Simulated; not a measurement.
# Sn2W2O8, r2SCAN: a self-consistent calculation at fixed positions

Program: an electronic-structure code (development build), plane waves with its own PAW datasets. The cell is a known structure type with other elements put in, at an estimated volume. It was generated, and needn't be a real material.

## Input

Lengths are in Å, energies in eV and positions fractional. Keys for the starting density, mixing and convergence are left out.

```yaml
crystal:
  lattice:
    - [0.0, 5.302556, 0.0]
    - [5.302556, 0.0, 0.0]
    - [2.651278, 2.651278, -5.847275]
  atoms:
    - { symbol: Sn, position: [0.875, 0.625, 0.75] }
    - { symbol: Sn, position: [0.125, 0.375, 0.25] }
    - { symbol: W, position: [0.375, 0.125, 0.75] }
    - { symbol: W, position: [0.625, 0.875, 0.25] }
    - { symbol: O, position: [0.1552, 0.2747, 0.914] }
    - { symbol: O, position: [0.7747, 0.9308, 0.414] }
    - { symbol: O, position: [0.4308, 0.8113, 0.914] }
    - { symbol: O, position: [0.3113, 0.6552, 0.414] }
    - { symbol: O, position: [0.8448, 0.7253, 0.086] }
    - { symbol: O, position: [0.2253, 0.0692, 0.586] }
    - { symbol: O, position: [0.5692, 0.1887, 0.086] }
    - { symbol: O, position: [0.6887, 0.3448, 0.586] }
kpoints:
  mp_grid: { grid: [4, 4, 3], shift: [0.5, 0.5, 0.0] }
magnetization:
  spin_polarized: false
scf:
  occupations: { method: cold, width: 0.0342 }
  lower_state_search: "off"
hamiltonian:
  pseudopotentials: { kind: paw }
  xc: r2scan
basis:
  ecutwfc: 500
```

## Result

- Free energy: -37422.0615 eV per cell, -3118.5051 eV per atom (its zero depends on the PAW datasets)
- Energy extrapolated to zero smearing: -37422.0615 eV per cell
- Valence electrons: 104
- k-points at the start of the run: 24
- Spin: not polarised

Electrons near each atom are the smooth valence density's integral over a sphere (radii in Å: Sn 1.40, W 1.40, O 0.95). The spheres may overlap, only waves up to 11 Å⁻¹ are summed, and the values aren't ionic charges.

| Atom | Electrons |
|---|---|
| Sn 1 | 11.89 |
| Sn 2 | 11.89 |
| W 3 | 14.82 |
| W 4 | 14.82 |
| O 5 | 5.87 |
| O 6 | 5.87 |
| O 7 | 5.87 |
| O 8 | 5.87 |
| O 9 | 5.87 |
| O 10 | 5.87 |
| O 11 | 5.87 |
| O 12 | 5.87 |

Long-wave Fourier components of the smooth valence density, as the integral over the cell of the density times exp(-iG·r), in electrons:

| h k l | d, Å | Re | Im |
|---|---|---|---|
| 0 1 0 | 4.829 | 5.47 | 0.00 |
| 0 1 1 | 4.829 | 5.47 | 0.00 |
| 1 0 0 | 4.829 | -5.47 | 0.00 |
| 1 0 1 | 4.829 | 5.47 | 0.00 |
| 1 1 0 | 3.156 | -33.3 | 0.00 |
| 1 1 2 | 3.156 | 33.3 | 0.00 |
| 1 -1 1 | 3.156 | 33.3 | 0.00 |
| 1 -1 -1 | 3.156 | -33.3 | 0.00 |
| 0 1 2 | 3.141 | -6.01 | 0.00 |
| 0 1 -1 | 3.141 | -6.01 | 0.00 |
| 1 0 2 | 3.141 | 6.01 | 0.00 |
| 1 0 -1 | 3.141 | -6.01 | 0.00 |
| 0 0 2 | 2.924 | -13.2 | 0.00 |
| 0 2 1 | 2.651 | 8.32 | 0.00 |

This state isn't known to be the ground state.
